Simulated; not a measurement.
# Li2Rh2Sn8, PBE with spin-orbit coupling: a self-consistent calculation at fixed positions

Program: an electronic-structure code (development build), plane waves with its own PAW datasets. The cell matches entry 1536690 of the Crystallography Open Database, at 0.999 times its volume per atom.

## Input

Lengths are in Å, energies in eV and positions fractional. Keys for the starting density, mixing and convergence are left out.

```yaml
crystal:
  lattice:
    - [0.0, 6.58398, 0.0]
    - [6.58398, 0.0, 0.0]
    - [3.29199, 3.29199, -5.679136]
  atoms:
    - { symbol: Li, position: [0.0, 0.0, 0.0] }
    - { symbol: Li, position: [0.5, 0.5, 0.0] }
    - { symbol: Rh, position: [0.25, 0.25, 0.5] }
    - { symbol: Rh, position: [0.75, 0.75, 0.5] }
    - { symbol: Sn, position: [0.70492, 0.52566, 0.26942] }
    - { symbol: Sn, position: [0.52566, 0.02566, 0.26942] }
    - { symbol: Sn, position: [0.02566, 0.20492, 0.26942] }
    - { symbol: Sn, position: [0.20492, 0.70492, 0.26942] }
    - { symbol: Sn, position: [0.79508, 0.29508, 0.73058] }
    - { symbol: Sn, position: [0.97434, 0.79508, 0.73058] }
    - { symbol: Sn, position: [0.47434, 0.97434, 0.73058] }
    - { symbol: Sn, position: [0.29508, 0.47434, 0.73058] }
kpoints:
  mp_grid: { grid: [3, 3, 3], shift: [0.0, 0.0, 0.0] }
magnetization:
  noncollinear: true
  spin_orbit: true
scf:
  occupations: { method: fermi_dirac }
hamiltonian:
  pseudopotentials: { kind: paw_fr }
  xc: pbe
basis:
  ecutwfc: 420
```

## Result

- Free energy: -61433.8969 eV per cell, -5119.4914 eV per atom (its zero depends on the PAW datasets)
- Energy extrapolated to zero smearing: -61433.8587 eV per cell
- Valence electrons: 152
- k-points at the start of the run: 6
- Spin: spinor wavefunctions, with every site's spin moment under 0.01 μB

Electrons near each atom are the smooth valence density's integral over a sphere (radii in Å: Li 1.40, Rh 1.40, Sn 1.40). The spheres may overlap, only waves up to 11 Å⁻¹ are summed, and the values aren't ionic charges.

| Atom | Electrons |
|---|---|
| Li 1 | 2.86 |
| Li 2 | 2.86 |
| Rh 3 | 16.34 |
| Rh 4 | 16.34 |
| Sn 5 | 12.28 |
| Sn 6 | 12.28 |
| Sn 7 | 12.28 |
| Sn 8 | 12.28 |
| Sn 9 | 12.28 |
| Sn 10 | 12.28 |
| Sn 11 | 12.28 |
| Sn 12 | 12.28 |

Long-wave Fourier components of the smooth valence density, as its integral over the cell times exp(-iG·r), in electrons:

| h k l | d, Å | Re | Im |
|---|---|---|---|
| 0 0 1 | 5.679 | -36.1 | 0.00 |
| 1 1 1 | 4.656 | 7.80 | 0.00 |
| 1 -1 0 | 4.656 | 7.80 | 0.00 |
| 1 1 0 | 3.600 | -17.8 | 0.00 |
| 1 1 2 | 3.600 | -17.8 | 0.00 |
| 1 -1 1 | 3.600 | -17.8 | 0.00 |
| 1 -1 -1 | 3.600 | -17.8 | 0.00 |
| 0 2 1 | 3.292 | -3.07 | 0.00 |
| 2 0 1 | 3.292 | -3.07 | 0.00 |
| 1 2 1 | 2.850 | 31.5 | 0.00 |
| 1 2 2 | 2.850 | 31.5 | 0.00 |
| 1 -2 0 | 2.850 | -31.5 | 0.00 |
| 1 -2 -1 | 2.850 | -31.5 | 0.00 |
| 2 1 1 | 2.850 | -31.5 | 0.00 |

This state isn't known to be the ground state.
